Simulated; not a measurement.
# Tl4Pb2Nb2S8, PBE: a self-consistent calculation at fixed positions

Program: an electronic-structure code (development build), plane waves with its own PAW datasets. The cell is a known structure type with other elements put in, then strained and with its atoms displaced. It was generated, and needn't be a real material.

## Input

Lengths are in Å, energies in eV and positions fractional. Keys for the starting density, mixing and convergence are left out.

```yaml
crystal:
  lattice:
    - [0.075478, 8.025889, -0.025149]
    - [7.559333, -3.941969, 0.008481]
    - [2.177924, 0.039683, -6.374255]
  atoms:
    - { symbol: Tl, position: [0.65248, 0.489355, 0.785012] }
    - { symbol: Tl, position: [0.131934, 0.51085, 0.704428] }
    - { symbol: Tl, position: [0.413194, 0.51886, 0.209536] }
    - { symbol: Tl, position: [0.869606, 0.476585, 0.295471] }
    - { symbol: Pb, position: [0.595595, 0.931583, 0.762038] }
    - { symbol: Pb, position: [0.423618, 0.019212, 0.231421] }
    - { symbol: Nb, position: [0.071678, 0.022801, 0.734528] }
    - { symbol: Nb, position: [0.931221, 0.003079, 0.205973] }
    - { symbol: S, position: [0.202066, 0.187057, 0.978952] }
    - { symbol: S, position: [0.97742, 0.772346, 0.490239] }
    - { symbol: S, position: [0.788026, 0.807809, 0.982307] }
    - { symbol: S, position: [0.01612, 0.247699, 0.476613] }
    - { symbol: S, position: [0.447975, 0.181553, 0.531636] }
    - { symbol: S, position: [0.223227, 0.762021, 0.030514] }
    - { symbol: S, position: [0.576714, 0.817526, 0.410001] }
    - { symbol: S, position: [0.743714, 0.187742, 0.030158] }
kpoints:
  mp_grid: { grid: [3, 3, 3], shift: [0.5, 0.0, 0.0] }
magnetization:
  spin_polarized: false
scf:
  occupations: { method: fermi_dirac }
  lower_state_search: "off"
hamiltonian:
  pseudopotentials: { kind: paw }
  xc: pbe
basis:
  ecutwfc: 420
```

## Result

- Free energy: -85916.6304 eV per cell, -5369.7894 eV per atom (its zero depends on the PAW datasets)
- Energy extrapolated to zero smearing: -85916.5279 eV per cell
- Valence electrons: 154
- k-points at the start of the run: 14
- Spin: not polarised

Electrons near each atom are the smooth valence density's integral over a sphere (radii in Å: Tl 1.40, Pb 1.40, Nb 1.40, S 1.32). The spheres may overlap, only waves up to 11 Å⁻¹ are summed, and the values aren't ionic charges.

| Atom | Electrons |
|---|---|
| Tl 1 | 11.18 |
| Tl 2 | 11.17 |
| Tl 3 | 11.19 |
| Tl 4 | 11.23 |
| Pb 5 | 11.96 |
| Pb 6 | 12.10 |
| Nb 7 | 11.22 |
| Nb 8 | 11.33 |
| S 9 | 5.55 |
| S 10 | 5.30 |
| S 11 | 5.54 |
| S 12 | 5.33 |
| S 13 | 5.21 |
| S 14 | 5.19 |
| S 15 | 5.34 |
| S 16 | 5.35 |

Long-wave Fourier components of the smooth valence density, as its integral over the cell times exp(-iG·r), in electrons:

| h k l | d, Å | Re | Im |
|---|---|---|---|
| 0 1 0 | 7.187 | 12.0 | 1.89 |
| 1 0 0 | 7.054 | 2.86 | 5.42 |
| 1 -1 0 | 6.960 | 4.41 | 3.89 |
| 0 0 1 | 6.373 | 3.84 | -3.03 |
| 0 1 1 | 5.788 | 4.23 | 0.15 |
| 1 0 1 | 5.170 | -5.93 | 5.59 |
| 1 -1 -1 | 5.101 | 8.93 | -2.39 |
| 1 0 -1 | 4.384 | -5.05 | -2.37 |
| 1 -1 1 | 4.381 | 3.25 | 6.06 |
| 0 1 -1 | 4.148 | 7.08 | 2.68 |
| 1 1 0 | 4.143 | -4.86 | -4.60 |
| 1 -2 0 | 4.086 | 11.8 | 5.36 |
| 1 1 1 | 4.034 | 10.9 | -3.28 |
| 2 -1 0 | 4.012 | 13.6 | 0.22 |

This state isn't known to be the ground state.
